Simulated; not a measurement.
# O6La2Mo, PBE: a self-consistent calculation at fixed positions

Program: an electronic-structure code (development build), plane waves with its own PAW datasets. The cell matches entry 1539106 of the Crystallography Open Database, at 1.033 times its volume per atom.

## Input

Lengths are in Å, energies in eV and positions fractional. Keys for the starting density, mixing and convergence are left out.

```yaml
crystal:
  lattice:
    - [0.0, 4.133004, 0.0]
    - [4.133004, 0.0, 0.0]
    - [2.066502, 2.066502, -8.081039]
  atoms:
    - { symbol: O, position: [0.31, 0.31, 0.88] }
    - { symbol: O, position: [0.69, 0.19, 0.12] }
    - { symbol: O, position: [0.81, 0.81, 0.88] }
    - { symbol: O, position: [0.19, 0.69, 0.12] }
    - { symbol: O, position: [0.75, 0.25, 0.5] }
    - { symbol: O, position: [0.25, 0.75, 0.5] }
    - { symbol: La, position: [0.174, 0.174, 0.652] }
    - { symbol: La, position: [0.826, 0.826, 0.348] }
    - { symbol: Mo, position: [0.5, 0.5, 0.0] }
kpoints:
  mp_grid: { grid: [5, 5, 3], shift: [0.0, 0.0, 0.0] }
magnetization:
  spin_polarized: false
scf:
  occupations: { method: fermi_dirac }
  lower_state_search: "off"
hamiltonian:
  pseudopotentials: { kind: paw }
  xc: pbe
basis:
  ecutwfc: 420
```

## Result

- Free energy: -20871.3252 eV per cell, -2319.0361 eV per atom (its zero depends on the PAW datasets)
- Energy extrapolated to zero smearing: -20871.3252 eV per cell
- Valence electrons: 72
- k-points at the start of the run: 24
- Spin: not polarised

Electrons near each atom are the smooth valence density's integral over a sphere (radii in Å: O 0.95, La 1.40, Mo 1.40). The spheres may overlap, only waves up to 11 Å⁻¹ are summed, and the values aren't ionic charges.

| Atom | Electrons |
|---|---|
| O 1 | 5.78 |
| O 2 | 5.78 |
| O 3 | 5.78 |
| O 4 | 5.78 |
| O 5 | 5.69 |
| O 6 | 5.69 |
| La 7 | 8.33 |
| La 8 | 8.33 |
| Mo 9 | 14.62 |

Long-wave Fourier components of the smooth valence density, as its integral over the cell times exp(-iG·r), in electrons:

| h k l | d, Å | Re | Im |
|---|---|---|---|
| 0 0 1 | 8.081 | 7.02 | 0.00 |
| 0 0 2 | 4.040 | 17.6 | 0.00 |
| 0 1 0 | 4.004 | -3.96 | 0.00 |
| 0 1 1 | 4.004 | -3.96 | 0.00 |
| 1 0 0 | 4.004 | -3.96 | 0.00 |
| 1 0 1 | 4.004 | -3.96 | 0.00 |
| 0 1 2 | 3.279 | -17.4 | 0.00 |
| 0 1 -1 | 3.279 | -17.4 | 0.00 |
| 1 0 2 | 3.279 | -17.4 | 0.00 |
| 1 0 -1 | 3.279 | -17.4 | 0.00 |
| 1 1 1 | 2.922 | 6.09 | 0.00 |
| 1 -1 0 | 2.922 | 6.09 | 0.00 |
| 1 1 0 | 2.748 | 11.4 | 11.8 |
| 1 1 2 | 2.748 | 11.5 | -11.8 |

This state isn't known to be the ground state.
